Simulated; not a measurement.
# Os2Si2Ho, r2SCAN: a self-consistent calculation at fixed positions

Program: an electronic-structure code (development build), plane waves with its own PAW datasets. The cell is a known structure type with other elements put in, at an estimated volume. It was generated, and needn't be a real material.

## Input

Lengths are in Å, energies in eV and positions fractional. Keys for the starting density, mixing and convergence are left out.

```yaml
crystal:
  lattice:
    - [0.0, 4.164016, 0.0]
    - [4.164016, 0.0, 0.0]
    - [2.082008, 2.082008, -4.77604]
  atoms:
    - { symbol: Os, position: [0.75, 0.25, 0.5] }
    - { symbol: Os, position: [0.25, 0.75, 0.5] }
    - { symbol: Si, position: [0.369, 0.369, 0.262] }
    - { symbol: Si, position: [0.631, 0.631, 0.738] }
    - { symbol: Ho, position: [0.0, 0.0, 0.0] }
kpoints:
  mp_grid: { grid: [5, 5, 4], shift: [0.5, 0.5, 0.5] }
magnetization:
  spin_polarized: false
scf:
  occupations: { method: methfessel_paxton, width: 0.0137 }
hamiltonian:
  pseudopotentials: { kind: paw }
  xc: r2scan
basis:
  ecutwfc: 500
```

## Result

- Free energy: -35404.7092 eV per cell, -7080.9418 eV per atom (its zero depends on the PAW datasets)
- Energy extrapolated to zero smearing: -35404.7091 eV per cell
- Valence electrons: 61
- k-points at the start of the run: 50 (the crystal's symmetry wasn't imposed)
- Spin: not polarised

Electrons near each atom are the smooth valence density's integral over a sphere (radii in Å: Os 1.40, Si 1.40, Ho 1.40). The spheres may overlap, only waves up to 11 Å⁻¹ are summed, and the values aren't ionic charges.

| Atom | Electrons |
|---|---|
| Os 1 | 15.23 |
| Os 2 | 15.23 |
| Si 3 | 4.19 |
| Si 4 | 4.19 |
| Ho 5 | 18.90 |

Long-wave Fourier components of the smooth valence density, as its integral over the cell times exp(-iG·r), in electrons:

| h k l | d, Å | Re | Im |
|---|---|---|---|
| 0 0 1 | 4.776 | -8.69 | 0.00 |
| 0 1 0 | 3.817 | 13.1 | 0.00 |
| 0 1 1 | 3.817 | 13.1 | 0.00 |
| 1 0 0 | 3.817 | 13.1 | 0.00 |
| 1 0 1 | 3.817 | 13.1 | 0.00 |
| 1 1 1 | 2.944 | -2.50 | 0.00 |
| 1 -1 0 | 2.944 | -2.50 | 0.00 |
| 0 1 2 | 2.529 | 12.8 | 0.00 |
| 0 1 -1 | 2.529 | 12.8 | 0.00 |
| 1 0 2 | 2.529 | 12.8 | 0.00 |
| 1 0 -1 | 2.529 | 12.8 | 0.00 |
| 1 1 0 | 2.506 | 26.4 | 0.00 |
| 1 1 2 | 2.506 | 26.4 | 0.00 |
| 1 -1 1 | 2.506 | 26.4 | 0.00 |

This state isn't known to be the ground state.
